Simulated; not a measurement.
# Cu4Ag4S4, r2SCAN: a self-consistent calculation at fixed positions

Program: an electronic-structure code (development build), plane waves with its own PAW datasets. The cell matches entry 9011275 of the Crystallography Open Database, at 0.978 times its volume per atom.

## Input

Lengths are in Å, energies in eV and positions fractional. Keys for the starting density, mixing and convergence are left out.

```yaml
crystal:
  lattice:
    - [2.0142763, 3.28368225, 0.0]
    - [2.0142763, -3.28368225, 0.0]
    - [0.0, 0.0, -15.81447574]
  atoms:
    - { symbol: Cu, position: [0.4328, 0.5672, 0.3757] }
    - { symbol: Cu, position: [0.4328, 0.5672, 0.8757] }
    - { symbol: Cu, position: [0.5672, 0.4328, 0.1257] }
    - { symbol: Cu, position: [0.5672, 0.4328, 0.6257] }
    - { symbol: Ag, position: [0.995, 0.005, 0.25] }
    - { symbol: Ag, position: [0.995, 0.005, 0.75] }
    - { symbol: Ag, position: [0.005, 0.995, 0.0] }
    - { symbol: Ag, position: [0.005, 0.995, 0.5] }
    - { symbol: S, position: [0.7859, 0.2141, 0.3758] }
    - { symbol: S, position: [0.7859, 0.2141, 0.8758] }
    - { symbol: S, position: [0.2141, 0.7859, 0.1258] }
    - { symbol: S, position: [0.2141, 0.7859, 0.6258] }
kpoints:
  mp_grid: { grid: [5, 5, 2], shift: [0.0, 0.0, 0.0] }
magnetization:
  spin_polarized: true
scf:
  occupations: { method: fermi_dirac, width: 0.0539 }
hamiltonian:
  pseudopotentials: { kind: paw }
  xc: r2scan
basis:
  ecutwfc: 500
```

## Result

- Free energy: -60565.9692 eV per cell, -5047.1641 eV per atom (its zero depends on the PAW datasets)
- Energy extrapolated to zero smearing: -60565.9692 eV per cell
- Valence electrons: 176
- k-points at the start of the run: 18
- Spin: collinear, with every site's spin moment under 0.01 μB

Electrons near each atom are the smooth valence density's integral over a sphere (radii in Å: Cu 1.40, Ag 1.40, S 1.32). The spheres may overlap, only waves up to 11 Å⁻¹ are summed, and the values aren't ionic charges.

| Atom | Electrons |
|---|---|
| Cu 1 | 18.79 |
| Cu 2 | 18.79 |
| Cu 3 | 18.79 |
| Cu 4 | 18.79 |
| Ag 5 | 18.05 |
| Ag 6 | 18.05 |
| Ag 7 | 18.05 |
| Ag 8 | 18.05 |
| S 9 | 5.60 |
| S 10 | 5.60 |
| S 11 | 5.60 |
| S 12 | 5.60 |

Long-wave Fourier components of the smooth valence density, as the integral over the cell of the density times exp(-iG·r), in electrons:

| h k l | d, Å | Re | Im |
|---|---|---|---|
| 0 0 4 | 3.954 | -20.2 | 1.43 |
| 0 1 0 | 3.434 | 1.81 | 0.00 |
| 1 0 0 | 3.434 | 1.81 | 0.00 |
| 1 -1 0 | 3.284 | 83.0 | 0.00 |
| 0 1 2 | 3.150 | -13.4 | 1.74 |
| 0 1 -2 | 3.150 | 13.4 | 1.74 |
| 1 0 2 | 3.150 | 13.4 | -1.74 |
| 1 0 -2 | 3.150 | -13.4 | -1.74 |
| 1 -1 2 | 3.033 | -48.4 | -2.76 |
| 1 -1 -2 | 3.033 | 48.4 | -2.76 |
| 0 1 4 | 2.593 | 92.8 | -0.84 |
| 0 1 -4 | 2.593 | 92.8 | 0.84 |
| 1 0 4 | 2.593 | 92.8 | -0.84 |
| 1 0 -4 | 2.593 | 92.8 | 0.84 |

This state isn't known to be the ground state.
